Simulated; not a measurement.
# CTa, PBE: a self-consistent calculation at fixed positions

Program: an electronic-structure code (development build), plane waves with its own PAW datasets. The cell is a crystal's, with a point defect. It was generated, and needn't be a real material.

## Input

Lengths are in Å, energies in eV and positions fractional. Keys for the starting density, mixing and convergence are left out.

```yaml
crystal:
  lattice:
    - [-0.003088, 2.154666, 2.151003]
    - [2.142782, -0.00075, 2.148665]
    - [2.147766, 2.157312, -0.005734]
  atoms:
    - { symbol: C, position: [0.026935, 0.000328, 0.986644] }
    - { symbol: Ta, position: [0.499033, 0.445109, 0.512432] }
kpoints:
  mp_grid: { grid: [7, 7, 7], shift: [0.0, 0.0, 0.5] }
magnetization:
  spin_polarized: false
scf:
  occupations: { method: fermi_dirac, width: 0.0338 }
  lower_state_search: "off"
hamiltonian:
  pseudopotentials: { kind: paw }
  xc: pbe
basis:
  ecutwfc: 420
```

## Result

- Free energy: -10183.7036 eV per cell, -5091.8518 eV per atom (its zero depends on the PAW datasets)
- Energy extrapolated to zero smearing: -10183.7023 eV per cell
- Valence electrons: 17
- k-points at the start of the run: 172
- Spin: not polarised

Electrons near each atom are the smooth valence density's integral over a sphere (radii in Å: C 1.06, Ta 1.40). The spheres may overlap, only waves up to 11 Å⁻¹ are summed, and the values aren't ionic charges.

| Atom | Electrons |
|---|---|
| C 1 | 4.34 |
| Ta 2 | 12.08 |

Long-wave Fourier components of the smooth valence density, as its integral over the cell times exp(-iG·r), in electrons:

| h k l | d, Å | Re | Im |
|---|---|---|---|
| 0 0 1 | 2.490 | -3.18 | 0.58 |
| 1 0 0 | 2.486 | -3.21 | -0.37 |
| 0 1 0 | 2.482 | -2.88 | -1.76 |
| 1 1 1 | 2.481 | -2.99 | -1.58 |
| 1 0 1 | 2.156 | 5.54 | -0.42 |
| 1 1 0 | 2.153 | 5.23 | 1.10 |
| 0 1 1 | 2.147 | 5.35 | 1.17 |
| 0 1 -1 | 1.525 | 2.01 | 0.59 |
| 1 0 -1 | 1.523 | 2.11 | -0.02 |
| 2 1 1 | 1.522 | 2.06 | 0.28 |
| 1 1 2 | 1.522 | 2.14 | 0.30 |
| 1 -1 0 | 1.521 | 2.07 | -0.62 |
| 1 2 1 | 1.517 | 1.83 | 0.84 |
| 1 0 2 | 1.301 | -0.60 | 0.13 |

This state isn't known to be the ground state.
